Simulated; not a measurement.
# Be3Al12, r2SCAN: a self-consistent calculation at fixed positions

Program: an electronic-structure code (development build), plane waves with its own PAW datasets. The cell is a known structure type with other elements put in, then strained and with its atoms displaced. It was generated, and needn't be a real material.

## Input

Lengths are in Å, energies in eV and positions fractional. Keys for the starting density, mixing and convergence are left out.

```yaml
crystal:
  lattice:
    - [5.143051, 0.034809, 0.002625]
    - [2.512762, -8.615092, 0.031762]
    - [0.913695, 0.023784, -4.999645]
  atoms:
    - { symbol: Be, position: [0.245018, 0.309054, 0.191027] }
    - { symbol: Be, position: [0.513053, 0.734665, 0.197932] }
    - { symbol: Al, position: [0.25657, 0.009604, 0.000791] }
    - { symbol: Be, position: [0.806809, 0.977864, 0.838394] }
    - { symbol: Al, position: [0.57755, 0.006078, 0.365323] }
    - { symbol: Al, position: [0.795181, 0.239367, 0.055263] }
    - { symbol: Al, position: [0.075566, 0.777186, 0.024529] }
    - { symbol: Al, position: [0.462224, 0.212878, 0.723242] }
    - { symbol: Al, position: [0.686664, 0.761343, 0.715778] }
    - { symbol: Al, position: [0.010485, 0.155439, 0.566309] }
    - { symbol: Al, position: [0.173044, 0.833552, 0.51347] }
    - { symbol: Al, position: [0.875378, 0.448235, 0.395356] }
    - { symbol: Al, position: [0.286076, 0.485991, 0.455225] }
    - { symbol: Al, position: [0.997095, 0.47701, 0.972636] }
    - { symbol: Al, position: [0.510589, 0.49408, 0.951672] }
kpoints:
  mp_grid: { grid: [4, 2, 4], shift: [0.0, 0.0, 0.5] }
magnetization:
  spin_polarized: false
scf:
  occupations: { method: fermi_dirac }
  lower_state_search: "off"
hamiltonian:
  pseudopotentials: { kind: paw }
  xc: r2scan
basis:
  ecutwfc: 500
```

## Result

- Free energy: -6758.2723 eV per cell, -450.5515 eV per atom (its zero depends on the PAW datasets)
- Energy extrapolated to zero smearing: -6758.1792 eV per cell
- Valence electrons: 42
- k-points at the start of the run: 16
- Spin: not polarised

Electrons near each atom are the smooth valence density's integral over a sphere (radii in Å: Be 1.31, Al 1.40). The spheres may overlap, only waves up to 11 Å⁻¹ are summed, and the values aren't ionic charges.

| Atom | Electrons |
|---|---|
| Be 1 | 2.36 |
| Be 2 | 1.90 |
| Al 3 | 2.22 |
| Be 4 | 2.17 |
| Al 5 | 2.07 |
| Al 6 | 2.32 |
| Al 7 | 2.28 |
| Al 8 | 2.29 |
| Al 9 | 2.10 |
| Al 10 | 2.24 |
| Al 11 | 2.28 |
| Al 12 | 2.57 |
| Al 13 | 2.30 |
| Al 14 | 2.60 |
| Al 15 | 2.33 |

Long-wave Fourier components of the smooth valence density, as its integral over the cell times exp(-iG·r), in electrons:

| h k l | d, Å | Re | Im |
|---|---|---|---|
| 0 1 0 | 8.632 | 0.07 | -1.27 |
| 0 0 1 | 5.000 | 1.94 | -0.05 |
| 1 0 0 | 4.871 | 0.67 | -0.81 |
| 1 1 0 | 4.840 | -0.25 | -0.15 |
| 0 1 -1 | 4.340 | -0.33 | -1.72 |
| 0 2 0 | 4.316 | 0.63 | 2.09 |
| 0 1 1 | 4.313 | -0.89 | 1.85 |
| 1 0 1 | 3.840 | -1.33 | 0.69 |
| 1 -1 0 | 3.823 | -0.45 | 0.86 |
| 1 1 1 | 3.815 | -0.58 | 0.39 |
| 1 2 0 | 3.777 | 1.01 | 1.05 |
| 0 2 -1 | 3.279 | -0.96 | 0.35 |
| 1 -1 1 | 3.265 | 1.05 | 0.56 |
| 0 2 1 | 3.256 | 0.88 | 0.12 |

This state isn't known to be the ground state.
